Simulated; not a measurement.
# I3CsSi, RPBE with spin-orbit coupling: a self-consistent calculation at fixed positions

Program: an electronic-structure code (development build), plane waves with its own PAW datasets. The cell is a known structure type with other elements put in, at an estimated volume. It was generated, and needn't be a real material.

## Input

Lengths are in Å, energies in eV and positions fractional. Keys for the starting density, mixing and convergence are left out.

```yaml
crystal:
  lattice:
    - [4.1449, 2.393055, 3.507658]
    - [-4.1449, 2.393055, 3.507658]
    - [0.0, -4.786119, 3.507658]
  atoms:
    - { symbol: I, position: [0.50693, 0.99874, 0.50693] }
    - { symbol: I, position: [0.50693, 0.50693, 0.99874] }
    - { symbol: I, position: [0.99874, 0.50693, 0.50693] }
    - { symbol: Cs, position: [0.01, 0.01, 0.01] }
    - { symbol: Si, position: [0.53943, 0.53943, 0.53943] }
kpoints:
  mp_grid: { grid: [3, 3, 3], shift: [0.0, 0.0, 0.0] }
magnetization:
  noncollinear: true
  spin_orbit: true
scf:
  occupations: { method: fermi_dirac, width: 0.0212 }
hamiltonian:
  pseudopotentials: { kind: paw_fr }
  xc: rpbe
basis:
  ecutwfc: 420
```

## Result

- Free energy: -28902.3874 eV per cell, -5780.4775 eV per atom (its zero depends on the PAW datasets)
- Energy extrapolated to zero smearing: -28902.3874 eV per cell
- Valence electrons: 64
- k-points at the start of the run: 6
- Spin: spinor wavefunctions, with every site's spin moment under 0.01 μB

Electrons near each atom are the smooth valence density's integral over a sphere (radii in Å: I 1.40, Cs 1.40, Si 1.40). The spheres may overlap, only waves up to 11 Å⁻¹ are summed, and the values aren't ionic charges.

| Atom | Electrons |
|---|---|
| I 1 | 15.10 |
| I 2 | 15.10 |
| I 3 | 15.10 |
| Cs 4 | 6.69 |
| Si 5 | 2.87 |

Long-wave Fourier components of the smooth valence density, as its integral over the cell times exp(-iG·r), in electrons:

| h k l | d, Å | Re | Im |
|---|---|---|---|
| 0 1 0 | 5.931 | -10.9 | 1.66 |
| 1 0 0 | 5.931 | -10.9 | 1.66 |
| 0 0 1 | 5.931 | -10.9 | 1.66 |
| 0 1 1 | 4.244 | -6.25 | -1.75 |
| 1 1 0 | 4.244 | -6.25 | -1.75 |
| 1 0 1 | 4.244 | -6.25 | -1.75 |
| 0 1 -1 | 4.145 | -5.96 | 0.00 |
| 1 0 -1 | 4.145 | -5.96 | 0.00 |
| 1 -1 0 | 4.145 | -5.96 | 0.00 |
| 1 1 1 | 3.508 | 37.0 | -2.49 |
| 1 1 -1 | 3.397 | 35.9 | -0.79 |
| 1 -1 -1 | 3.397 | 35.9 | 0.79 |
| 1 -1 1 | 3.397 | 35.9 | -0.79 |
| 0 2 0 | 2.965 | 33.7 | -2.34 |

This state isn't known to be the ground state.
